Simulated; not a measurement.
# F6YCs2Na, Hartree-Fock: a self-consistent calculation at fixed positions

Program: an electronic-structure code (development build), plane waves with its own PAW datasets. The cell is strained, with displaced atoms. It was generated, and needn't be a real material.

## Input

Lengths are in Å, energies in eV and positions fractional. Keys for the starting density, mixing and convergence are left out.

```yaml
crystal:
  lattice:
    - [0.021414, 4.781744, 4.582282]
    - [4.54494, 0.090844, 4.512852]
    - [4.429432, 4.596805, 0.206352]
  atoms:
    - { symbol: F, position: [0.756719, 0.269236, 0.242732] }
    - { symbol: F, position: [0.267784, 0.753463, 0.239391] }
    - { symbol: F, position: [0.253084, 0.744117, 0.762783] }
    - { symbol: F, position: [0.764793, 0.238982, 0.736919] }
    - { symbol: F, position: [0.255974, 0.255943, 0.728475] }
    - { symbol: F, position: [0.746751, 0.745901, 0.257372] }
    - { symbol: "Y", position: [0.004893, 0.00151, 0.006972] }
    - { symbol: Cs, position: [0.245675, 0.238103, 0.248071] }
    - { symbol: Cs, position: [0.764267, 0.738031, 0.755793] }
    - { symbol: Na, position: [0.508007, 0.492297, 0.485855] }
kpoints:
  mp_grid: { grid: [2, 2, 2], shift: [0, 0, 0] }
magnetization:
  spin_polarized: false
scf:
  occupations: { method: fermi_dirac }
hamiltonian:
  pseudopotentials: { kind: paw }
  xc: hf
basis:
  ecutwfc: 420
```

## Result

The hybrid ran on the mesh above. Its free energy and density were then corrected to a 4×4×4 mesh, by adding the change that a PBE run showed between the two meshes.

- Free energy: -21309.5334 eV per cell, -2130.9533 eV per atom (its zero depends on the PAW datasets)
- Valence electrons: 80
- k-points at the start of the run: 8
- Spin: not polarised

Electrons near each atom are the smooth valence density's integral over a sphere (radii in Å: F 0.96, Y 1.40, Cs 1.40, Na 1.40). The spheres may overlap, only waves up to 11 Å⁻¹ are summed, and the values aren't ionic charges.

| Atom | Electrons |
|---|---|
| F 1 | 6.84 |
| F 2 | 6.83 |
| F 3 | 6.83 |
| F 4 | 6.82 |
| F 5 | 6.84 |
| F 6 | 6.83 |
| Y 7 | 8.58 |
| Cs 8 | 6.69 |
| Cs 9 | 6.69 |
| Na 10 | 8.54 |

Long-wave Fourier components of the smooth valence density, as its integral over the cell times exp(-iG·r), in electrons:

| h k l | d, Å | Re | Im |
|---|---|---|---|
| 1 1 1 | 5.340 | -1.83 | -1.28 |
| 1 0 0 | 5.300 | 0.30 | 0.15 |
| 0 1 0 | 5.200 | -0.96 | -0.39 |
| 0 0 1 | 5.023 | -0.35 | -1.08 |
| 1 0 1 | 4.636 | 17.2 | 0.42 |
| 0 1 1 | 4.474 | 17.1 | 2.56 |
| 1 1 0 | 4.437 | 17.1 | -2.53 |
| 2 1 1 | 3.308 | 7.79 | -0.83 |
| 1 -1 0 | 3.256 | 7.74 | -0.22 |
| 1 2 1 | 3.201 | 7.40 | 2.61 |
| 1 1 2 | 3.185 | 7.22 | 1.94 |
| 0 1 -1 | 3.112 | 7.05 | 1.33 |
| 1 0 -1 | 3.102 | 6.91 | -2.28 |
| 2 0 1 | 2.833 | -2.22 | -0.36 |

This state isn't known to be the ground state.
